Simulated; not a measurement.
# Cl6Re2, BLYP with spin-orbit coupling: a self-consistent calculation at fixed positions

Program: an electronic-structure code (development build), plane waves with its own PAW datasets. The cell is a known structure type with other elements put in, at an estimated volume. It was generated, and needn't be a real material.

## Input

Lengths are in Å, energies in eV and positions fractional. Keys for the starting density, mixing and convergence are left out.

```yaml
crystal:
  lattice:
    - [7.046564, 0.0, 0.0]
    - [-1.761641, 3.051254, 0.0]
    - [0.0, 0.0, 8.628239]
  atoms:
    - { symbol: Cl, position: [0.0, 0.0, 0.0] }
    - { symbol: Cl, position: [0.5, 0.0, 0.0] }
    - { symbol: Cl, position: [0.166665, 0.66667, 0.33333] }
    - { symbol: Cl, position: [0.666665, 0.66667, 0.33333] }
    - { symbol: Cl, position: [0.333335, 0.33333, 0.66667] }
    - { symbol: Cl, position: [0.833335, 0.33333, 0.66667] }
    - { symbol: Re, position: [0.0, 0.0, 0.5], spin: 2, spin_axis: [0.0, 0.0, 1.0] }
    - { symbol: Re, position: [0.5, 0.0, 0.5], spin: 2, spin_axis: [0.0, 0.0, 1.0] }
kpoints:
  mp_grid: { grid: [3, 6, 2], shift: [0.5, 0.0, 0.5] }
magnetization:
  noncollinear: true
  spin_orbit: true
scf:
  occupations: { method: fermi_dirac }
hamiltonian:
  pseudopotentials: { kind: paw_fr }
  xc: blyp
basis:
  ecutwfc: 420
```

## Result

- Free energy: -28345.5481 eV per cell, -3543.1935 eV per atom (its zero depends on the PAW datasets)
- Energy extrapolated to zero smearing: -28345.4402 eV per cell
- Valence electrons: 72
- k-points at the start of the run: 12
- Spin: spinor wavefunctions
- Total spin moment of the cell: about (-2.8, -1.6, 0.1) μB

Electrons near each atom are the smooth valence density's integral over a sphere (radii in Å: Cl 1.28, Re 1.40). The spheres may overlap, only waves up to 11 Å⁻¹ are summed, and the values aren't ionic charges. The spin moments are the program's own, under a smooth weight round each atom that overlaps its neighbours', so an atom can show some of a neighbour's spin and they needn't add up to the total.

| Atom | Electrons | Spin moment (x, y, z), μB |
|---|---|---|
| Cl 1 | 5.97 | -0.36, -0.21, 0.03 |
| Cl 2 | 5.97 | -0.36, -0.21, 0.03 |
| Cl 3 | 6.27 | -0.04, -0.02, 0.00 |
| Cl 4 | 6.27 | -0.04, -0.02, 0.00 |
| Cl 5 | 6.27 | -0.04, -0.02, 0.00 |
| Cl 6 | 6.27 | -0.04, -0.02, 0.00 |
| Re 7 | 13.47 | -0.63, -0.36, 0.00 |
| Re 8 | 13.47 | -0.63, -0.36, 0.00 |

Long-wave Fourier components of the smooth valence density, as its integral over the cell times exp(-iG·r), in electrons:

| h k l | d, Å | Re | Im |
|---|---|---|---|
| 0 0 1 | 8.628 | -27.0 | 0.00 |
| 0 0 2 | 4.314 | 22.3 | 0.00 |
| 0 1 0 | 3.051 | 16.9 | 0.00 |
| 2 -1 0 | 3.051 | 16.9 | 0.00 |
| 2 0 0 | 3.051 | 16.9 | 0.00 |
| 0 1 1 | 2.877 | 3.79 | 0.00 |
| 0 1 -1 | 2.877 | -15.6 | 0.00 |
| 2 -1 1 | 2.877 | 3.79 | 0.00 |
| 2 -1 -1 | 2.877 | -15.6 | 0.00 |
| 2 0 1 | 2.877 | -15.6 | 0.00 |
| 2 0 -1 | 2.877 | 3.79 | 0.00 |
| 0 0 3 | 2.876 | 3.47 | 0.00 |
| 0 1 2 | 2.491 | 12.9 | 0.00 |
| 0 1 -2 | 2.491 | 28.1 | 0.00 |

This state isn't known to be the ground state.
